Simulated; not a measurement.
# Pd4As4Se4, a composed functional: a self-consistent calculation at fixed positions

Program: an electronic-structure code (development build), plane waves with its own PAW datasets. The cell is a slab in vacuum. It was generated, and needn't be a real material.

## Input

Lengths are in Å, energies in eV and positions fractional. Keys for the starting density, mixing and convergence are left out.

```yaml
crystal:
  lattice:
    - [8.616674, 0.0, 0.0]
    - [-0.101048, -6.086305, 0.0]
    - [0.0, 0.0, 13.847574]
  atoms:
    - { symbol: Pd, position: [0.182958, 0.056035, 0.128549] }
    - { symbol: Pd, position: [0.953412, 0.497458, 0.278461] }
    - { symbol: Pd, position: [0.665094, 0.953839, 0.120348] }
    - { symbol: Pd, position: [0.437893, 0.50261, 0.26403] }
    - { symbol: As, position: [0.825059, 0.60866, 0.091947] }
    - { symbol: As, position: [0.334964, 0.12994, 0.272257] }
    - { symbol: As, position: [0.1991, 0.376706, 0.042292] }
    - { symbol: As, position: [0.461642, 0.879227, 0.029233] }
    - { symbol: Se, position: [0.608665, 0.37588, 0.125201] }
    - { symbol: Se, position: [0.58025, 0.881592, 0.289827] }
    - { symbol: Se, position: [0.197605, 0.651679, 0.201758] }
    - { symbol: Se, position: [0.93792, 0.129523, 0.2056] }
kpoints:
  mp_grid: { grid: [2, 3, 1], shift: [0.5, 0.0, 0.0] }
magnetization:
  spin_polarized: false
scf:
  occupations: { method: fermi_dirac }
  lower_state_search: "off"
hamiltonian:
  pseudopotentials: { kind: paw }
  xc: { exchange: { b88: 0.37, slater: 0.63 }, correlation: pbe }
basis:
  ecutwfc: 420
```

## Result

- Free energy: -68177.5058 eV per cell, -5681.4588 eV per atom (its zero depends on the PAW datasets)
- Energy extrapolated to zero smearing: -68177.3697 eV per cell
- Valence electrons: 196
- k-points at the start of the run: 3
- Spin: not polarised

Electrons near each atom are the smooth valence density's integral over a sphere (radii in Å: Pd 1.40, As 1.40, Se 1.40). The spheres may overlap, only waves up to 11 Å⁻¹ are summed, and the values aren't ionic charges.

| Atom | Electrons |
|---|---|
| Pd 1 | 17.45 |
| Pd 2 | 17.09 |
| Pd 3 | 17.45 |
| Pd 4 | 17.30 |
| As 5 | 13.79 |
| As 6 | 13.89 |
| As 7 | 13.77 |
| As 8 | 13.87 |
| Se 9 | 14.93 |
| Se 10 | 14.87 |
| Se 11 | 14.92 |
| Se 12 | 14.93 |

Long-wave Fourier components of the smooth valence density, as the integral over the cell of the density times exp(-iG·r), in electrons:

| h k l | d, Å | Re | Im |
|---|---|---|---|
| 0 0 1 | 13.848 | 75.2 | -145 |
| 1 0 0 | 8.616 | -17.3 | -10.5 |
| 1 0 1 | 7.315 | -11.6 | 6.26 |
| 1 0 -1 | 7.315 | 0.84 | -10.4 |
| 0 0 2 | 6.924 | -51.9 | -68.7 |
| 0 1 0 | 6.086 | -0.77 | -1.54 |
| 0 1 1 | 5.572 | 3.13 | 2.04 |
| 0 1 -1 | 5.572 | 9.54 | -3.95 |
| 1 0 2 | 5.397 | 1.77 | 0.38 |
| 1 0 -2 | 5.397 | -9.84 | 10.3 |
| 1 -1 0 | 5.010 | -3.98 | 15.0 |
| 1 1 0 | 4.933 | -31.5 | -13.0 |
| 1 -1 1 | 4.711 | 10.1 | 5.45 |
| 1 -1 -1 | 4.711 | -6.60 | 1.89 |

This state isn't known to be the ground state.
